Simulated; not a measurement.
# Cu8Sc8O16, r2SCAN: a self-consistent calculation at fixed positions

Program: an electronic-structure code (development build), plane waves with its own PAW datasets. The cell is strained, with displaced atoms. It was generated, and needn't be a real material.

## Input

Lengths are in Å, energies in eV and positions fractional. Keys for the starting density, mixing and convergence are left out.

```yaml
crystal:
  lattice:
    - [5.005437, 2.708357, -0.031991]
    - [-3.442104, 5.598833, -0.090321]
    - [0.023336, -0.171331, 11.736684]
  atoms:
    - { symbol: Cu, position: [0.160191, 0.219843, 0.249533] }
    - { symbol: Cu, position: [0.147039, 0.723342, 0.238392] }
    - { symbol: Cu, position: [0.651687, 0.981917, 0.238971] }
    - { symbol: Cu, position: [0.656816, 0.492519, 0.255302] }
    - { symbol: Cu, position: [0.270317, 0.504061, 0.733808] }
    - { symbol: Cu, position: [0.277591, 0.991377, 0.751983] }
    - { symbol: Cu, position: [0.840609, 0.267748, 0.732506] }
    - { symbol: Cu, position: [0.821158, 0.76484, 0.747868] }
    - { symbol: Sc, position: [0.024636, 0.992926, 0.997743] }
    - { symbol: Sc, position: [0.019366, 0.507202, 0.994541] }
    - { symbol: Sc, position: [0.48708, 0.739606, 0.008331] }
    - { symbol: Sc, position: [0.5276, 0.219645, 0.98834] }
    - { symbol: Sc, position: [0.028073, 0.980034, 0.520935] }
    - { symbol: Sc, position: [0.047271, 0.514632, 0.515981] }
    - { symbol: Sc, position: [0.476005, 0.741783, 0.497124] }
    - { symbol: Sc, position: [0.449026, 0.233827, 0.503653] }
    - { symbol: O, position: [0.168703, 0.234771, 0.09374] }
    - { symbol: O, position: [0.172906, 0.748466, 0.069497] }
    - { symbol: O, position: [0.682975, 0.016437, 0.076953] }
    - { symbol: O, position: [0.675719, 0.473915, 0.067865] }
    - { symbol: O, position: [0.332026, 0.494026, 0.589945] }
    - { symbol: O, position: [0.351707, 0.997439, 0.570318] }
    - { symbol: O, position: [0.810128, 0.230065, 0.56523] }
    - { symbol: O, position: [0.821337, 0.779564, 0.589063] }
    - { symbol: O, position: [0.177585, 0.213008, 0.421471] }
    - { symbol: O, position: [0.11806, 0.78739, 0.414207] }
    - { symbol: O, position: [0.681079, 0.026216, 0.425696] }
    - { symbol: O, position: [0.674408, 0.498659, 0.408805] }
    - { symbol: O, position: [0.374059, 0.520281, 0.9137] }
    - { symbol: O, position: [0.37742, 0.012446, 0.911125] }
    - { symbol: O, position: [0.842393, 0.226218, 0.906315] }
    - { symbol: O, position: [0.827138, 0.779879, 0.905661] }
kpoints:
  mp_grid: { grid: [3, 3, 2], shift: [0.5, 0.5, 0.5] }
magnetization:
  spin_polarized: false
scf:
  occupations: { method: fermi_dirac }
  lower_state_search: "off"
hamiltonian:
  pseudopotentials: { kind: paw }
  xc: r2scan
basis:
  ecutwfc: 500
```

## Result

- Free energy: -79300.0304 eV per cell, -2478.1260 eV per atom (its zero depends on the PAW datasets)
- Energy extrapolated to zero smearing: -79300.0300 eV per cell
- Valence electrons: 336
- k-points at the start of the run: 9
- Spin: not polarised

Electrons near each atom are the smooth valence density's integral over a sphere (radii in Å: Cu 1.40, Sc 1.40, O 0.95). The spheres may overlap, only waves up to 11 Å⁻¹ are summed, and the values aren't ionic charges.

| Atom | Electrons |
|---|---|
| Cu 1 | 18.63 |
| Cu 2 | 18.26 |
| Cu 3 | 18.33 |
| Cu 4 | 18.58 |
| Cu 5 | 18.86 |
| Cu 6 | 18.35 |
| Cu 7 | 18.41 |
| Cu 8 | 18.84 |
| Sc 9 | 10.02 |
| Sc 10 | 9.76 |
| Sc 11 | 10.23 |
| Sc 12 | 10.61 |
| Sc 13 | 10.79 |
| Sc 14 | 9.94 |
| Sc 15 | 9.74 |
| Sc 16 | 10.79 |
| O 17 | 5.72 |
| O 18 | 5.87 |
| O 19 | 5.77 |
| O 20 | 5.71 |
| O 21 | 5.94 |
| O 22 | 5.91 |
| O 23 | 5.66 |
| O 24 | 5.77 |
| O 25 | 5.82 |
| O 26 | 5.76 |
| O 27 | 5.61 |
| O 28 | 5.67 |
| O 29 | 5.73 |
| O 30 | 5.83 |
| O 31 | 5.71 |
| O 32 | 5.73 |

Long-wave Fourier components of the smooth valence density, as its integral over the cell times exp(-iG·r), in electrons:

| h k l | d, Å | Re | Im |
|---|---|---|---|
| 0 0 1 | 11.733 | -2.27 | 4.28 |
| 0 1 0 | 6.560 | 8.58 | 3.12 |
| 0 0 2 | 5.866 | -20.6 | -11.3 |
| 0 1 -1 | 5.795 | 3.39 | 2.99 |
| 1 0 0 | 5.682 | 10.1 | -9.36 |
| 0 1 1 | 5.659 | 0.27 | 2.65 |
| 1 0 -1 | 5.139 | -5.66 | -5.10 |
| 1 0 1 | 5.089 | 0.99 | 15.9 |
| 0 1 -2 | 4.435 | 5.43 | -4.29 |
| 1 -1 0 | 4.418 | -0.49 | -1.39 |
| 0 1 2 | 4.314 | 5.78 | 0.38 |
| 1 1 0 | 4.182 | 1.39 | 3.69 |
| 1 -1 1 | 4.147 | -11.9 | -1.09 |
| 1 -1 -1 | 4.122 | -0.11 | 3.85 |

This state isn't known to be the ground state.
